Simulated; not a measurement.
# Li2Co2Te8, PBE: a self-consistent calculation at fixed positions

Program: an electronic-structure code (development build), plane waves with its own PAW datasets. The cell is a known structure type with other elements put in, at an estimated volume. It was generated, and needn't be a real material.

## Input

Lengths are in Å, energies in eV and positions fractional. Keys for the starting density, mixing and convergence are left out.

```yaml
crystal:
  lattice:
    - [7.22317936, 0.0, 0.0]
    - [0.0, 6.16035437, 0.0]
    - [-2.24516697, 0.0, 6.88128775]
  atoms:
    - { symbol: Li, position: [0.5, 0.5, 0.0], spin: 0.0 }
    - { symbol: Li, position: [0.5, 0.0, 0.5], spin: 0.0 }
    - { symbol: Co, position: [0.0, 0.5, 0.5], spin: 3.0 }
    - { symbol: Co, position: [0.0, 0.0, 0.0], spin: 3.0 }
    - { symbol: Te, position: [0.8757, 0.7633, 0.6655], spin: 0.0 }
    - { symbol: Te, position: [0.1243, 0.2633, 0.8345], spin: 0.0 }
    - { symbol: Te, position: [0.1243, 0.2367, 0.3345], spin: 0.0 }
    - { symbol: Te, position: [0.8757, 0.7367, 0.1655], spin: 0.0 }
    - { symbol: Te, position: [0.3014, 0.6529, 0.6101], spin: 0.0 }
    - { symbol: Te, position: [0.6986, 0.1529, 0.8899], spin: 0.0 }
    - { symbol: Te, position: [0.6986, 0.3471, 0.3899], spin: 0.0 }
    - { symbol: Te, position: [0.3014, 0.8471, 0.1101], spin: 0.0 }
kpoints:
  mp_grid: { grid: [3, 3, 3], shift: [0.5, 0.5, 0.0] }
magnetization:
  spin_polarized: true
scf:
  occupations: { method: methfessel_paxton, width: 0.0254 }
hamiltonian:
  pseudopotentials: { kind: paw }
  xc: pbe
basis:
  ecutwfc: 420
```

## Result

- Free energy: -66500.2270 eV per cell, -5541.6856 eV per atom (its zero depends on the PAW datasets)
- Energy extrapolated to zero smearing: -66500.2266 eV per cell
- Valence electrons: 168
- k-points at the start of the run: 10
- Spin: collinear
- Total spin moment of the cell: about 0.9 μB

Electrons near each atom are the smooth valence density's integral over a sphere (radii in Å: Li 1.40, Co 1.39, Te 1.40). The spheres may overlap, only waves up to 11 Å⁻¹ are summed, and the values aren't ionic charges. The spin moments are the program's own, from other spheres that don't overlap.

| Atom | Electrons | Spin moment, μB |
|---|---|---|
| Li 1 | 2.65 | 0.01 |
| Li 2 | 2.65 | 0.01 |
| Co 3 | 17.58 | 0.21 |
| Co 4 | 17.58 | 0.21 |
| Te 5 | 14.07 | 0.03 |
| Te 6 | 14.07 | 0.03 |
| Te 7 | 14.07 | 0.03 |
| Te 8 | 14.07 | 0.03 |
| Te 9 | 14.13 | 0.01 |
| Te 10 | 14.13 | 0.01 |
| Te 11 | 14.13 | 0.01 |
| Te 12 | 14.13 | 0.01 |

Long-wave Fourier components of the smooth valence density, as its integral over the cell times exp(-iG·r), in electrons:

| h k l | d, Å | Re | Im |
|---|---|---|---|
| 1 0 0 | 6.867 | 48.9 | 0.00 |
| 0 1 1 | 4.590 | 44.8 | 0.00 |
| 0 1 -1 | 4.590 | 44.8 | 0.00 |
| 1 1 0 | 4.585 | 3.82 | 0.00 |
| 1 -1 0 | 4.585 | -3.82 | 0.00 |
| 1 1 -1 | 4.243 | 44.1 | 0.00 |
| 1 -1 -1 | 4.243 | 44.1 | 0.00 |
| 1 0 -2 | 3.548 | 19.6 | 0.00 |
| 1 1 1 | 3.496 | 7.07 | 0.00 |
| 1 -1 1 | 3.496 | 7.07 | 0.00 |
| 0 0 2 | 3.441 | 18.4 | 0.00 |
| 2 0 0 | 3.433 | -2.11 | 0.00 |
| 0 2 0 | 3.080 | -21.4 | 0.00 |
| 1 1 -2 | 3.075 | 4.85 | 0.00 |

This state isn't known to be the ground state.
